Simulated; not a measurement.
# O6B2Cl2, r2SCAN: a self-consistent calculation at fixed positions

Program: an electronic-structure code (development build), plane waves with its own PAW datasets. The cell is a known structure type with other elements put in, at an estimated volume. It was generated, and needn't be a real material.

## Input

Lengths are in Å, energies in eV and positions fractional. Keys for the starting density, mixing and convergence are left out.

```yaml
crystal:
  lattice:
    - [6.070725, 0.0, 0.0]
    - [0.0, 4.861935, 0.0]
    - [-1.229733, 0.0, 3.8096]
  atoms:
    - { symbol: O, position: [0.38, 0.25, 0.319] }
    - { symbol: O, position: [0.62, 0.75, 0.681] }
    - { symbol: B, position: [0.257, 0.25, 0.002] }
    - { symbol: B, position: [0.743, 0.75, 0.998] }
    - { symbol: Cl, position: [0.776, 0.25, 0.62] }
    - { symbol: Cl, position: [0.224, 0.75, 0.38] }
    - { symbol: O, position: [0.174, 0.02, 0.839] }
    - { symbol: O, position: [0.826, 0.52, 0.161] }
    - { symbol: O, position: [0.826, 0.98, 0.161] }
    - { symbol: O, position: [0.174, 0.48, 0.839] }
kpoints:
  mp_grid: { grid: [3, 4, 5], shift: [0.0, 0.5, 0.5] }
magnetization:
  spin_polarized: false
scf:
  occupations: { method: fermi_dirac, width: 0.0188 }
  lower_state_search: "off"
hamiltonian:
  pseudopotentials: { kind: paw }
  xc: r2scan
basis:
  ecutwfc: 500
```

## Result

- Free energy: -5875.7607 eV per cell, -587.5761 eV per atom (its zero depends on the PAW datasets)
- Energy extrapolated to zero smearing: -5875.7545 eV per cell
- Valence electrons: 56
- k-points at the start of the run: 16
- Spin: not polarised

Electrons near each atom are the smooth valence density's integral over a sphere (radii in Å: O 0.95, B 1.15, Cl 1.28). The spheres may overlap, only waves up to 11 Å⁻¹ are summed, and the values aren't ionic charges.

| Atom | Electrons |
|---|---|
| O 1 | 5.78 |
| O 2 | 5.78 |
| B 3 | 6.41 |
| B 4 | 6.41 |
| Cl 5 | 5.74 |
| Cl 6 | 5.74 |
| O 7 | 5.70 |
| O 8 | 5.70 |
| O 9 | 5.70 |
| O 10 | 5.70 |

Long-wave Fourier components of the smooth valence density, as its integral over the cell times exp(-iG·r), in electrons:

| h k l | d, Å | Re | Im |
|---|---|---|---|
| 1 0 0 | 5.777 | 3.73 | 0.00 |
| 0 0 1 | 3.810 | 3.27 | 0.00 |
| 1 0 -1 | 3.754 | 3.87 | 0.00 |
| 1 1 0 | 3.720 | -3.83 | 0.00 |
| 1 -1 0 | 3.720 | 3.83 | 0.00 |
| 0 1 1 | 2.999 | -1.72 | 0.00 |
| 0 1 -1 | 2.999 | 1.72 | 0.00 |
| 1 1 -1 | 2.971 | -12.9 | 0.00 |
| 1 -1 -1 | 2.971 | 12.9 | 0.00 |
| 2 0 0 | 2.889 | -17.5 | 0.00 |
| 1 0 1 | 2.808 | 9.25 | 0.00 |
| 2 0 -1 | 2.743 | -21.3 | 0.00 |
| 2 1 0 | 2.483 | 7.82 | 0.00 |
| 2 -1 0 | 2.483 | -7.82 | 0.00 |

This state isn't known to be the ground state.
